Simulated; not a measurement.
# K2BiAlF6, HSE06: a self-consistent calculation at fixed positions

Program: an electronic-structure code (development build), plane waves with its own PAW datasets. The cell is a known structure type with other elements put in, at an estimated volume. It was generated, and needn't be a real material.

## Input

Lengths are in Å, energies in eV and positions fractional. Keys for the starting density, mixing and convergence are left out.

```yaml
crystal:
  lattice:
    - [0.0, 4.148166, 4.148166]
    - [4.148166, 0.0, 4.148166]
    - [4.148166, 4.148166, 0.0]
  atoms:
    - { symbol: K, position: [0.25, 0.25, 0.25] }
    - { symbol: K, position: [0.75, 0.75, 0.75] }
    - { symbol: Bi, position: [0.5, 0.5, 0.5] }
    - { symbol: Al, position: [0.0, 0.0, 0.0] }
    - { symbol: F, position: [0.7775, 0.2225, 0.2225] }
    - { symbol: F, position: [0.2225, 0.7775, 0.2225] }
    - { symbol: F, position: [0.2225, 0.7775, 0.7775] }
    - { symbol: F, position: [0.7775, 0.2225, 0.7775] }
    - { symbol: F, position: [0.2225, 0.2225, 0.7775] }
    - { symbol: F, position: [0.7775, 0.7775, 0.2225] }
kpoints:
  mp_grid: { grid: [2, 2, 2], shift: [0, 0, 0] }
magnetization:
  spin_polarized: false
scf:
  occupations: { method: fermi_dirac }
hamiltonian:
  pseudopotentials: { kind: paw }
  xc: hse06
basis:
  ecutwfc: 420
```

## Result

The hybrid ran on the mesh above. Its free energy and density were then corrected to a 4×4×4 mesh, by adding the change that a PBE run showed between the two meshes.

- Free energy: -20870.5084 eV per cell, -2087.0508 eV per atom (its zero depends on the PAW datasets)
- Valence electrons: 78
- k-points at the start of the run: 3
- Spin: not polarised

Electrons near each atom are the smooth valence density's integral over a sphere (radii in Å: K 1.40, Bi 1.40, Al 1.40, F 0.96). The spheres may overlap, only waves up to 11 Å⁻¹ are summed, and the values aren't ionic charges.

| Atom | Electrons |
|---|---|
| K 1 | 7.85 |
| K 2 | 7.85 |
| Bi 3 | 12.85 |
| Al 4 | 4.16 |
| F 5 | 6.80 |
| F 6 | 6.80 |
| F 7 | 6.80 |
| F 8 | 6.80 |
| F 9 | 6.80 |
| F 10 | 6.80 |

Long-wave Fourier components of the smooth valence density, as its integral over the cell times exp(-iG·r), in electrons:

| h k l | d, Å | Re | Im |
|---|---|---|---|
| 0 0 1 | 4.790 | -3.22 | 0.00 |
| 0 1 0 | 4.790 | -3.22 | 0.00 |
| 1 0 0 | 4.790 | -3.22 | 0.00 |
| 1 1 1 | 4.790 | -3.22 | 0.00 |
| 0 1 1 | 4.148 | 11.9 | 0.00 |
| 1 0 1 | 4.148 | 11.9 | 0.00 |
| 1 1 0 | 4.148 | 11.9 | 0.00 |
| 0 1 -1 | 2.933 | 8.34 | 0.00 |
| 1 0 -1 | 2.933 | 8.34 | 0.00 |
| 1 1 2 | 2.933 | 8.34 | 0.00 |
| 1 2 1 | 2.933 | 8.34 | 0.00 |
| 1 -1 0 | 2.933 | 8.34 | 0.00 |
| 2 1 1 | 2.933 | 8.34 | 0.00 |
| 0 1 2 | 2.501 | -7.74 | 0.00 |

This state isn't known to be the ground state.
